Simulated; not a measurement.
# Ir2Nb6, a composed functional: a self-consistent calculation at fixed positions

Program: an electronic-structure code (development build), plane waves with its own PAW datasets. The cell matches entry 1523690 of the Crystallography Open Database, at 1.044 times its volume per atom.

## Input

Lengths are in Å, energies in eV and positions fractional. Keys for the starting density, mixing and convergence are left out.

```yaml
crystal:
  lattice:
    - [5.208657, 0.0, 0.0]
    - [0.0, 5.208657, 0.0]
    - [0.0, 0.0, 5.208657]
  atoms:
    - { symbol: Ir, position: [0.0, 0.0, 0.0] }
    - { symbol: Ir, position: [0.5, 0.5, 0.5] }
    - { symbol: Nb, position: [0.25, 0.0, 0.5] }
    - { symbol: Nb, position: [0.5, 0.75, 0.0] }
    - { symbol: Nb, position: [0.75, 0.0, 0.5] }
    - { symbol: Nb, position: [0.5, 0.25, 0.0] }
    - { symbol: Nb, position: [0.0, 0.5, 0.75] }
    - { symbol: Nb, position: [0.0, 0.5, 0.25] }
kpoints:
  mp_grid: { grid: [4, 4, 4], shift: [0.0, 0.0, 0.0] }
magnetization:
  spin_polarized: false
scf:
  occupations: { method: fermi_dirac }
  lower_state_search: "off"
hamiltonian:
  pseudopotentials: { kind: paw }
  xc: { exchange: rpw86, correlation: pbe }
basis:
  ecutwfc: 420
```

## Result

- Free energy: -51581.8258 eV per cell, -6447.7282 eV per atom (its zero depends on the PAW datasets)
- Energy extrapolated to zero smearing: -51581.7271 eV per cell
- Valence electrons: 112
- k-points at the start of the run: 10
- Spin: not polarised

Electrons near each atom are the smooth valence density's integral over a sphere (radii in Å: Ir 1.40, Nb 1.40). The spheres may overlap, only waves up to 11 Å⁻¹ are summed, and the values aren't ionic charges.

| Atom | Electrons |
|---|---|
| Ir 1 | 15.98 |
| Ir 2 | 15.98 |
| Nb 3 | 11.45 |
| Nb 4 | 11.45 |
| Nb 5 | 11.45 |
| Nb 6 | 11.45 |
| Nb 7 | 11.45 |
| Nb 8 | 11.45 |

Long-wave Fourier components of the smooth valence density, as its integral over the cell times exp(-iG·r), in electrons:

| h k l | d, Å | Re | Im |
|---|---|---|---|
| 0 1 1 | 3.683 | 6.99 | 0.00 |
| 0 1 -1 | 3.683 | 6.99 | 0.00 |
| 1 0 1 | 3.683 | 6.99 | 0.00 |
| 1 0 -1 | 3.683 | 6.99 | 0.00 |
| 1 1 0 | 3.683 | 6.99 | 0.00 |
| 1 -1 0 | 3.683 | 6.99 | 0.00 |
| 0 0 2 | 2.604 | 28.5 | 0.00 |
| 0 2 0 | 2.604 | 28.5 | 0.00 |
| 2 0 0 | 2.604 | 28.5 | 0.00 |
| 0 1 2 | 2.329 | 19.2 | 0.00 |
| 0 1 -2 | 2.329 | 19.2 | 0.00 |
| 0 2 1 | 2.329 | -19.2 | 0.00 |
| 0 2 -1 | 2.329 | -19.2 | 0.00 |
| 1 0 2 | 2.329 | -19.2 | 0.00 |

This state isn't known to be the ground state.
